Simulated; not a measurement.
# Cd2, PBE with spin-orbit coupling: a self-consistent calculation at fixed positions

Program: an electronic-structure code (development build), plane waves with its own PAW datasets. The cell is a known structure type with other elements put in, then strained and with its atoms displaced. It was generated, and needn't be a real material.

## Input

Lengths are in Å, energies in eV and positions fractional. Keys for the starting density, mixing and convergence are left out.

```yaml
crystal:
  lattice:
    - [3.095686, -0.028585, -0.028483]
    - [-1.572598, 2.840648, 0.059516]
    - [-0.052976, 0.097235, 5.897471]
  atoms:
    - { symbol: Cd, position: [0.353374, 0.690682, 0.267983] }
    - { symbol: Cd, position: [0.647555, 0.301871, 0.742924] }
kpoints:
  mp_grid: { grid: [7, 6, 3], shift: [0.0, 0.0, 0.5] }
magnetization:
  noncollinear: true
  spin_orbit: true
scf:
  occupations: { method: fermi_dirac }
hamiltonian:
  pseudopotentials: { kind: paw_fr }
  xc: pbe
basis:
  ecutwfc: 420
```

## Result

- Free energy: -16514.1303 eV per cell, -8257.0652 eV per atom (its zero depends on the PAW datasets)
- Energy extrapolated to zero smearing: -16514.1122 eV per cell
- Valence electrons: 40
- k-points at the start of the run: 64
- Spin: spinor wavefunctions, with every site's spin moment under 0.01 μB

Electrons near each atom are the smooth valence density's integral over a sphere (radii in Å: Cd 1.40). The spheres may overlap, only waves up to 11 Å⁻¹ are summed, and the values aren't ionic charges.

| Atom | Electrons |
|---|---|
| Cd 1 | 18.63 |
| Cd 2 | 18.63 |

Long-wave Fourier components of the smooth valence density, as its integral over the cell times exp(-iG·r), in electrons:

| h k l | d, Å | Re | Im |
|---|---|---|---|
| 0 0 1 | 5.894 | -2.79 | 0.10 |
| 0 0 2 | 2.947 | -26.2 | 1.80 |
| 0 1 0 | 2.825 | -8.80 | -0.21 |
| 1 -1 0 | 2.735 | -13.6 | 0.36 |
| 1 0 0 | 2.695 | -14.9 | 0.04 |
| 0 1 1 | 2.580 | 23.1 | -0.25 |
| 0 1 -1 | 2.516 | -21.3 | -1.23 |
| 1 -1 -1 | 2.511 | -18.6 | -0.15 |
| 1 -1 1 | 2.452 | 20.1 | -1.22 |
| 1 0 -1 | 2.451 | 19.3 | 0.60 |
| 1 0 1 | 2.450 | -17.1 | 0.64 |
| 0 1 2 | 2.073 | 3.68 | -0.17 |
| 1 -1 -2 | 2.037 | 12.6 | 0.53 |
| 0 1 -2 | 2.007 | 8.99 | 0.83 |

This state isn't known to be the ground state.
